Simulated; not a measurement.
# GeI3Rh, r2SCAN: a self-consistent calculation at fixed positions

Program: an electronic-structure code (development build), plane waves with its own PAW datasets. The cell is a known structure type with other elements put in, at an estimated volume. It was generated, and needn't be a real material.

## Input

Lengths are in Å, energies in eV and positions fractional. Keys for the starting density, mixing and convergence are left out.

```yaml
crystal:
  lattice:
    - [6.242565, 0.0, 0.0]
    - [0.0, 6.242565, 0.0]
    - [0.0, 0.0, 6.242565]
  atoms:
    - { symbol: Ge, position: [0.5, 0.5, 0.5] }
    - { symbol: I, position: [0.0, 0.5, 0.5] }
    - { symbol: I, position: [0.5, 0.0, 0.5] }
    - { symbol: I, position: [0.5, 0.5, 0.0] }
    - { symbol: Rh, position: [0.0, 0.0, 0.0] }
kpoints:
  mp_grid: { grid: [3, 3, 3], shift: [0.5, 0.5, 0.5] }
magnetization:
  spin_polarized: false
scf:
  occupations: { method: fermi_dirac, width: 0.0122 }
  lower_state_search: "off"
hamiltonian:
  pseudopotentials: { kind: paw }
  xc: r2scan
basis:
  ecutwfc: 500
```

## Result

- Free energy: -33296.8290 eV per cell, -6659.3658 eV per atom (its zero depends on the PAW datasets)
- Energy extrapolated to zero smearing: -33296.8163 eV per cell
- Valence electrons: 82
- k-points at the start of the run: 4
- Spin: not polarised

Electrons near each atom are the smooth valence density's integral over a sphere (radii in Å: Ge 1.40, I 1.40, Rh 1.40). The spheres may overlap, only waves up to 11 Å⁻¹ are summed, and the values aren't ionic charges.

| Atom | Electrons |
|---|---|
| Ge 1 | 12.23 |
| I 2 | 15.03 |
| I 3 | 15.03 |
| I 4 | 15.03 |
| Rh 5 | 15.54 |

Long-wave Fourier components of the smooth valence density, as its integral over the cell times exp(-iG·r), in electrons:

| h k l | d, Å | Re | Im |
|---|---|---|---|
| 0 0 1 | 6.243 | -12.2 | 0.00 |
| 0 1 0 | 6.243 | -12.2 | 0.00 |
| 1 0 0 | 6.243 | -12.2 | 0.00 |
| 0 1 1 | 4.414 | 11.5 | 0.00 |
| 0 1 -1 | 4.414 | 11.5 | 0.00 |
| 1 0 1 | 4.414 | 11.5 | 0.00 |
| 1 0 -1 | 4.414 | 11.5 | 0.00 |
| 1 1 0 | 4.414 | 11.5 | 0.00 |
| 1 -1 0 | 4.414 | 11.5 | 0.00 |
| 1 1 1 | 3.604 | 36.6 | 0.00 |
| 1 1 -1 | 3.604 | 36.6 | 0.00 |
| 1 -1 1 | 3.604 | 36.6 | 0.00 |
| 1 -1 -1 | 3.604 | 36.6 | 0.00 |
| 0 0 2 | 3.121 | 52.1 | 0.00 |

This state isn't known to be the ground state.
